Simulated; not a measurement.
# LuInAu2, PBE: a self-consistent calculation at fixed positions

Program: an electronic-structure code (development build), plane waves with its own PAW datasets. The cell is a known structure type with other elements put in, then strained and with its atoms displaced. It was generated, and needn't be a real material.

## Input

Lengths are in Å, energies in eV and positions fractional. Keys for the starting density, mixing and convergence are left out.

```yaml
crystal:
  lattice:
    - [-0.12844, 3.196145, 3.499824]
    - [3.286095, -0.160446, 3.53183]
    - [3.132903, 3.074959, -0.007253]
  atoms:
    - { symbol: Lu, position: [0.019546, 0.974323, 0.989036] }
    - { symbol: In, position: [0.501137, 0.490116, 0.48504] }
    - { symbol: Au, position: [0.27427, 0.25203, 0.247016] }
    - { symbol: Au, position: [0.726312, 0.772321, 0.767219] }
kpoints:
  mp_grid: { grid: [5, 5, 5], shift: [0.0, 0.0, 0.5] }
magnetization:
  spin_polarized: false
scf:
  occupations: { method: fermi_dirac }
  lower_state_search: "off"
hamiltonian:
  pseudopotentials: { kind: paw }
  xc: pbe
basis:
  ecutwfc: 420
```

## Result

- Free energy: -46630.7967 eV per cell, -11657.6992 eV per atom (its zero depends on the PAW datasets)
- Energy extrapolated to zero smearing: -46630.7722 eV per cell
- Valence electrons: 76
- k-points at the start of the run: 63
- Spin: not polarised

Electrons near each atom are the smooth valence density's integral over a sphere (radii in Å: Lu 1.40, In 1.40, Au 1.40). The spheres may overlap, only waves up to 11 Å⁻¹ are summed, and the values aren't ionic charges.

| Atom | Electrons |
|---|---|
| Lu 1 | 23.09 |
| In 2 | 11.67 |
| Au 3 | 18.05 |
| Au 4 | 18.05 |

Long-wave Fourier components of the smooth valence density, as its integral over the cell times exp(-iG·r), in electrons:

| h k l | d, Å | Re | Im |
|---|---|---|---|
| 0 1 0 | 3.983 | 12.0 | 2.47 |
| 1 0 0 | 3.934 | 6.02 | -2.35 |
| 0 0 1 | 3.730 | 12.0 | 0.41 |
| 1 1 1 | 3.719 | 10.9 | 0.67 |
| 1 1 0 | 3.519 | 0.93 | 3.28 |
| 0 1 1 | 3.264 | 0.78 | 8.44 |
| 1 0 1 | 3.207 | 1.08 | 0.89 |
| 1 2 1 | 2.401 | 38.1 | 1.50 |
| 1 -1 0 | 2.393 | 38.0 | -3.18 |
| 1 0 -1 | 2.385 | 38.1 | -2.62 |
| 0 1 -1 | 2.384 | 38.8 | 0.59 |
| 2 1 1 | 2.357 | 37.9 | -1.61 |
| 1 1 2 | 2.195 | 34.6 | 0.95 |
| 1 2 0 | 2.118 | 8.29 | 1.98 |

This state isn't known to be the ground state.
